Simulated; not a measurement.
# MgGa15N16, r2SCAN: a self-consistent calculation at fixed positions

Program: an electronic-structure code (development build), plane waves with its own PAW datasets. The cell is a slab in vacuum. It was generated, and needn't be a real material.

## Input

Lengths are in Å, energies in eV and positions fractional. Keys for the starting density, mixing and convergence are left out.

```yaml
crystal:
  lattice:
    - [12.92464802, 0.0, 0.0]
    - [-6.46232401, 11.19307352, 0.0]
    - [0.0, 0.0, 12.0]
  atoms:
    - { symbol: Mg, position: [0.0, 0.0, 0.5] }
    - { symbol: Ga, position: [0.0, 0.25, 0.5] }
    - { symbol: Ga, position: [0.0, 0.5, 0.5] }
    - { symbol: Ga, position: [0.0, 0.75, 0.5] }
    - { symbol: Ga, position: [0.25, 0.0, 0.5] }
    - { symbol: Ga, position: [0.25, 0.25, 0.5] }
    - { symbol: Ga, position: [0.25, 0.5, 0.5] }
    - { symbol: Ga, position: [0.25, 0.75, 0.5] }
    - { symbol: Ga, position: [0.5, 0.0, 0.5] }
    - { symbol: Ga, position: [0.5, 0.25, 0.5] }
    - { symbol: Ga, position: [0.5, 0.5, 0.5] }
    - { symbol: Ga, position: [0.5, 0.75, 0.5] }
    - { symbol: Ga, position: [0.75, 0.0, 0.5] }
    - { symbol: Ga, position: [0.75, 0.25, 0.5] }
    - { symbol: Ga, position: [0.75, 0.5, 0.5] }
    - { symbol: Ga, position: [0.75, 0.75, 0.5] }
    - { symbol: "N", position: [0.084309693, 0.168619386, 0.5], spin: 0.3333 }
    - { symbol: "N", position: [0.083333333, 0.416666667, 0.5] }
    - { symbol: "N", position: [0.083333333, 0.666666667, 0.5] }
    - { symbol: "N", position: [0.084309693, 0.915690307, 0.5], spin: 0.3333 }
    - { symbol: "N", position: [0.333333333, 0.166666667, 0.5] }
    - { symbol: "N", position: [0.333333333, 0.416666667, 0.5] }
    - { symbol: "N", position: [0.333333333, 0.666666667, 0.5] }
    - { symbol: "N", position: [0.333333333, 0.916666667, 0.5] }
    - { symbol: "N", position: [0.583333333, 0.166666667, 0.5] }
    - { symbol: "N", position: [0.583333333, 0.416666667, 0.5] }
    - { symbol: "N", position: [0.583333333, 0.666666667, 0.5] }
    - { symbol: "N", position: [0.583333333, 0.916666667, 0.5] }
    - { symbol: "N", position: [0.833333333, 0.166666667, 0.5] }
    - { symbol: "N", position: [0.833333333, 0.416666667, 0.5] }
    - { symbol: "N", position: [0.833333333, 0.666666667, 0.5] }
    - { symbol: "N", position: [0.831380614, 0.915690307, 0.5], spin: 0.3333 }
kpoints:
  mp_grid: { grid: [2, 2, 1], shift: [0.0, 0.0, 0.0] }
magnetization:
  spin_polarized: true
scf:
  occupations: { method: fermi_dirac, width: 0.0771 }
hamiltonian:
  pseudopotentials: { kind: paw }
  xc: r2scan
basis:
  ecutwfc: 500
```

## Result

- Free energy: -64941.7544 eV per cell, -2029.4298 eV per atom (its zero depends on the PAW datasets)
- Energy extrapolated to zero smearing: -64941.6817 eV per cell
- Valence electrons: 285
- k-points at the start of the run: 2
- Spin: collinear

Electrons near each atom are the smooth valence density's integral over a sphere (radii in Å: Mg 1.40, Ga 1.40, N 1.02). The spheres may overlap, only waves up to 11 Å⁻¹ are summed, and the values aren't ionic charges. The spin moments are the program's own, from other spheres that don't overlap.

| Atom | Electrons | Spin moment, μB |
|---|---|---|
| Mg 1 | 10.09 | 0.00 |
| Ga 2 | 12.88 | 0.00 |
| Ga 3 | 12.86 | 0.00 |
| Ga 4 | 12.88 | 0.00 |
| Ga 5 | 12.88 | 0.00 |
| Ga 6 | 12.88 | 0.00 |
| Ga 7 | 12.85 | 0.00 |
| Ga 8 | 12.85 | 0.00 |
| Ga 9 | 12.86 | 0.00 |
| Ga 10 | 12.86 | 0.00 |
| Ga 11 | 12.86 | 0.00 |
| Ga 12 | 12.85 | 0.00 |
| Ga 13 | 12.88 | 0.00 |
| Ga 14 | 12.86 | 0.00 |
| Ga 15 | 12.86 | 0.00 |
| Ga 16 | 12.88 | 0.00 |
| N 17 | 4.97 | 0.15 |
| N 18 | 5.00 | 0.02 |
| N 19 | 5.00 | 0.02 |
| N 20 | 4.97 | 0.15 |
| N 21 | 5.00 | 0.03 |
| N 22 | 5.00 | 0.02 |
| N 23 | 5.00 | 0.02 |
| N 24 | 5.00 | 0.02 |
| N 25 | 5.00 | 0.01 |
| N 26 | 5.00 | 0.01 |
| N 27 | 5.00 | 0.02 |
| N 28 | 5.00 | 0.02 |
| N 29 | 5.00 | 0.03 |
| N 30 | 5.00 | 0.01 |
| N 31 | 5.00 | 0.03 |
| N 32 | 4.97 | 0.15 |

Long-wave Fourier components of the smooth valence density, as its integral over the cell times exp(-iG·r), in electrons:

| h k l | d, Å | Re | Im |
|---|---|---|---|
| 0 0 1 | 12.000 | -277 | 0.00 |
| 1 0 0 | 11.193 | -2.93 | -0.04 |
| 1 -1 0 | 11.193 | -2.93 | 0.04 |
| 0 1 0 | 11.193 | -2.93 | 0.04 |
| 0 1 1 | 8.185 | 2.83 | -0.04 |
| 0 1 -1 | 8.185 | 2.83 | -0.04 |
| 1 0 1 | 8.185 | 2.83 | 0.04 |
| 1 0 -1 | 8.185 | 2.83 | 0.04 |
| 1 -1 1 | 8.185 | 2.83 | -0.04 |
| 1 -1 -1 | 8.185 | 2.83 | -0.04 |
| 2 -1 0 | 6.462 | -2.87 | 0.00 |
| 1 1 0 | 6.462 | -2.87 | 0.00 |
| 1 -2 0 | 6.462 | -2.87 | 0.00 |
| 0 0 2 | 6.000 | 257 | 0.00 |

This state isn't known to be the ground state.
